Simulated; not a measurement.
# ErH3, revPBE0: a self-consistent calculation at fixed positions

Program: an electronic-structure code (development build), plane waves with its own PAW datasets. The system is an isolated atom, molecule or cluster in a periodic box.

## Input

Lengths are in Å, energies in eV and positions fractional. Keys for the starting density, mixing and convergence are left out.

```yaml
crystal:
  lattice:
    - [12.657172, 0.0, 0.0]
    - [0.0, 12.657172, 0.0]
    - [0.0, 0.0, 12.657172]
  atoms:
    - { symbol: Er, position: [0.5, 0.5, 0.5], spin: 3 }
    - { symbol: H, position: [0.672030416, 0.5, 0.5] }
    - { symbol: H, position: [0.413984792, 0.64898271, 0.5] }
    - { symbol: H, position: [0.413984792, 0.35101729, 0.5] }
kpoints:
  mp_grid: { grid: [1, 1, 1], shift: [0, 0, 0] }
magnetization:
  spin_polarized: true
scf:
  occupations: { method: fermi_dirac }
hamiltonian:
  pseudopotentials: { kind: paw }
  xc: revpbe0
basis:
  ecutwfc: 420
```

## Result

- Free energy: -12137.1082 eV per cell, -3034.2771 eV per atom (its zero depends on the PAW datasets)
- Energy extrapolated to zero smearing: -12137.1082 eV per cell
- Valence electrons: 25
- k-points at the start of the run: 1
- Spin: collinear
- Total spin moment of the cell: about 3.0 μB

Electrons near each atom are the smooth valence density's integral over a sphere (radii in Å: Er 1.40, H 0.66). The spheres may overlap, only waves up to 11 Å⁻¹ are summed, and the values aren't ionic charges. The spin moments are the program's own, from other spheres that don't overlap.

| Atom | Electrons | Spin moment, μB |
|---|---|---|
| Er 1 | 19.54 | 2.95 |
| H 2 | 0.61 | 0.00 |
| H 3 | 0.61 | 0.00 |
| H 4 | 0.61 | 0.00 |

Long-wave Fourier components of the smooth valence density, as its integral over the cell times exp(-iG·r), in electrons:

| h k l | d, Å | Re | Im |
|---|---|---|---|
| 0 0 1 | 12.657 | -24.4 | 0.00 |
| 0 1 0 | 12.657 | -23.2 | 0.00 |
| 1 0 0 | 12.657 | -23.2 | -0.20 |
| 0 1 1 | 8.950 | 22.7 | 0.00 |
| 0 1 -1 | 8.950 | 22.7 | 0.00 |
| 1 0 1 | 8.950 | 22.7 | 0.18 |
| 1 0 -1 | 8.950 | 22.7 | 0.19 |
| 1 1 0 | 8.950 | 21.7 | -0.36 |
| 1 -1 0 | 8.950 | 21.7 | -0.36 |
| 1 1 1 | 7.308 | -21.2 | 0.34 |
| 1 1 -1 | 7.308 | -21.2 | 0.34 |
| 1 -1 1 | 7.308 | -21.2 | 0.34 |
| 1 -1 -1 | 7.308 | -21.2 | 0.34 |
| 0 0 2 | 6.329 | 22.7 | -0.01 |

This state isn't known to be the ground state.
